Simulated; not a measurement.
# C3N2OPH9, r2SCAN: a self-consistent calculation at fixed positions

Program: an electronic-structure code (development build), plane waves with its own PAW datasets. The system is an isolated atom, molecule or cluster in a periodic box.

## Input

Lengths are in Å, energies in eV and positions fractional. Keys for the starting density, mixing and convergence are left out.

```yaml
crystal:
  lattice:
    - [15.082467, 0.0, 0.0]
    - [0.0, 16.766977, 0.0]
    - [0.0, 0.0, 15.521811]
  atoms:
    - { symbol: C, position: [0.465446348, 0.450427473, 0.577352716] }
    - { symbol: "N", position: [0.482677191, 0.391488086, 0.630830889] }
    - { symbol: O, position: [0.484920974, 0.437951354, 0.483503245] }
    - { symbol: "N", position: [0.562334146, 0.465427032, 0.464336326] }
    - { symbol: C, position: [0.555873409, 0.545528403, 0.423693651] }
    - { symbol: C, position: [0.524850279, 0.606103931, 0.486416457] }
    - { symbol: P, position: [0.408352019, 0.624964061, 0.47252064] }
    - { symbol: H, position: [0.441308084, 0.507738626, 0.600224665] }
    - { symbol: H, position: [0.502812508, 0.341753488, 0.608079381] }
    - { symbol: H, position: [0.605382038, 0.473617498, 0.523753935] }
    - { symbol: H, position: [0.620077199, 0.558802437, 0.397925282] }
    - { symbol: H, position: [0.513274677, 0.538949624, 0.369169111] }
    - { symbol: H, position: [0.539843313, 0.58510055, 0.551683593] }
    - { symbol: H, position: [0.564932147, 0.658246512, 0.473679942] }
    - { symbol: H, position: [0.379922801, 0.552319646, 0.484655282] }
    - { symbol: H, position: [0.407279557, 0.624677391, 0.385434084] }
kpoints:
  mp_grid: { grid: [1, 1, 1], shift: [0.0, 0.0, 0.0] }
magnetization:
  spin_polarized: false
scf:
  occupations: { method: fixed }
  lower_state_search: "off"
hamiltonian:
  pseudopotentials: { kind: paw }
  xc: r2scan
basis:
  ecutwfc: 500
```

## Result

- Free energy: -2991.5658 eV per cell, -186.9729 eV per atom (its zero depends on the PAW datasets)
- Valence electrons: 42
- k-points at the start of the run: 1
- Spin: not polarised

Electrons near each atom are the smooth valence density's integral over a sphere (radii in Å: C 1.06, N 1.02, O 0.95, P 1.39, H 0.66). The spheres may overlap, only waves up to 11 Å⁻¹ are summed, and the values aren't ionic charges.

| Atom | Electrons |
|---|---|
| C 1 | 4.62 |
| N 2 | 5.37 |
| O 3 | 6.08 |
| N 4 | 5.71 |
| C 5 | 4.83 |
| C 6 | 4.69 |
| P 7 | 5.43 |
| H 8 | 0.87 |
| H 9 | 1.08 |
| H 10 | 0.80 |
| H 11 | 0.91 |
| H 12 | 0.92 |
| H 13 | 0.87 |
| H 14 | 0.89 |
| H 15 | 0.85 |
| H 16 | 0.81 |

Long-wave Fourier components of the smooth valence density, as its integral over the cell times exp(-iG·r), in electrons:

| h k l | d, Å | Re | Im |
|---|---|---|---|
| 0 1 0 | 16.767 | -35.5 | 1.22 |
| 0 0 1 | 15.522 | -37.2 | 0.21 |
| 1 0 0 | 15.082 | -38.4 | -0.40 |
| 0 1 1 | 11.390 | 36.4 | -1.77 |
| 0 1 -1 | 11.390 | 26.6 | -2.21 |
| 1 1 0 | 11.213 | 33.3 | -0.63 |
| 1 -1 0 | 11.213 | 31.8 | -0.10 |
| 1 0 1 | 10.817 | 35.5 | -0.49 |
| 1 0 -1 | 10.817 | 32.4 | 0.91 |
| 1 1 1 | 9.089 | -35.7 | 1.12 |
| 1 1 -1 | 9.089 | -23.6 | 1.97 |
| 1 -1 1 | 9.089 | -25.0 | 0.15 |
| 1 -1 -1 | 9.089 | -31.0 | -1.45 |
| 0 2 0 | 8.383 | 20.0 | -0.10 |

This state isn't known to be the ground state.
